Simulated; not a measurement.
# ScMg, r2SCAN: a self-consistent calculation at fixed positions

Program: an electronic-structure code (development build), plane waves with its own PAW datasets. The cell is a known structure type with other elements put in, at an estimated volume. It was generated, and needn't be a real material.

## Input

Lengths are in Å, energies in eV and positions fractional. Keys for the starting density, mixing and convergence are left out.

```yaml
crystal:
  lattice:
    - [3.621982, 0.0, 0.0]
    - [0.0, 3.621982, 0.0]
    - [0.0, 0.0, 3.621982]
  atoms:
    - { symbol: Sc, position: [0.0, 0.0, 0.0] }
    - { symbol: Mg, position: [0.5, 0.5, 0.5] }
kpoints:
  mp_grid: { grid: [5, 5, 5], shift: [0.5, 0.5, 0.5] }
magnetization:
  spin_polarized: false
scf:
  occupations: { method: fermi_dirac }
  lower_state_search: "off"
hamiltonian:
  pseudopotentials: { kind: paw }
  xc: r2scan
basis:
  ecutwfc: 500
```

## Result

- Free energy: -4067.1177 eV per cell, -2033.5589 eV per atom (its zero depends on the PAW datasets)
- Energy extrapolated to zero smearing: -4067.0885 eV per cell
- Valence electrons: 21
- k-points at the start of the run: 10
- Spin: not polarised

Electrons near each atom are the smooth valence density's integral over a sphere (radii in Å: Sc 1.40, Mg 1.40). The spheres may overlap, only waves up to 11 Å⁻¹ are summed, and the values aren't ionic charges.

| Atom | Electrons |
|---|---|
| Sc 1 | 9.37 |
| Mg 2 | 8.96 |

Long-wave Fourier components of the smooth valence density, as its integral over the cell times exp(-iG·r), in electrons:

| h k l | d, Å | Re | Im |
|---|---|---|---|
| 0 0 1 | 3.622 | -0.51 | 0.00 |
| 0 1 0 | 3.622 | -0.51 | 0.00 |
| 1 0 0 | 3.622 | -0.51 | 0.00 |
| 0 1 1 | 2.561 | 11.9 | 0.00 |
| 0 1 -1 | 2.561 | 11.9 | 0.00 |
| 1 0 1 | 2.561 | 11.9 | 0.00 |
| 1 0 -1 | 2.561 | 11.9 | 0.00 |
| 1 1 0 | 2.561 | 11.9 | 0.00 |
| 1 -1 0 | 2.561 | 11.9 | 0.00 |
| 1 1 1 | 2.091 | -1.50 | 0.00 |
| 1 1 -1 | 2.091 | -1.50 | 0.00 |
| 1 -1 1 | 2.091 | -1.50 | 0.00 |
| 1 -1 -1 | 2.091 | -1.50 | 0.00 |
| 0 0 2 | 1.811 | 9.00 | 0.00 |

This state isn't known to be the ground state.
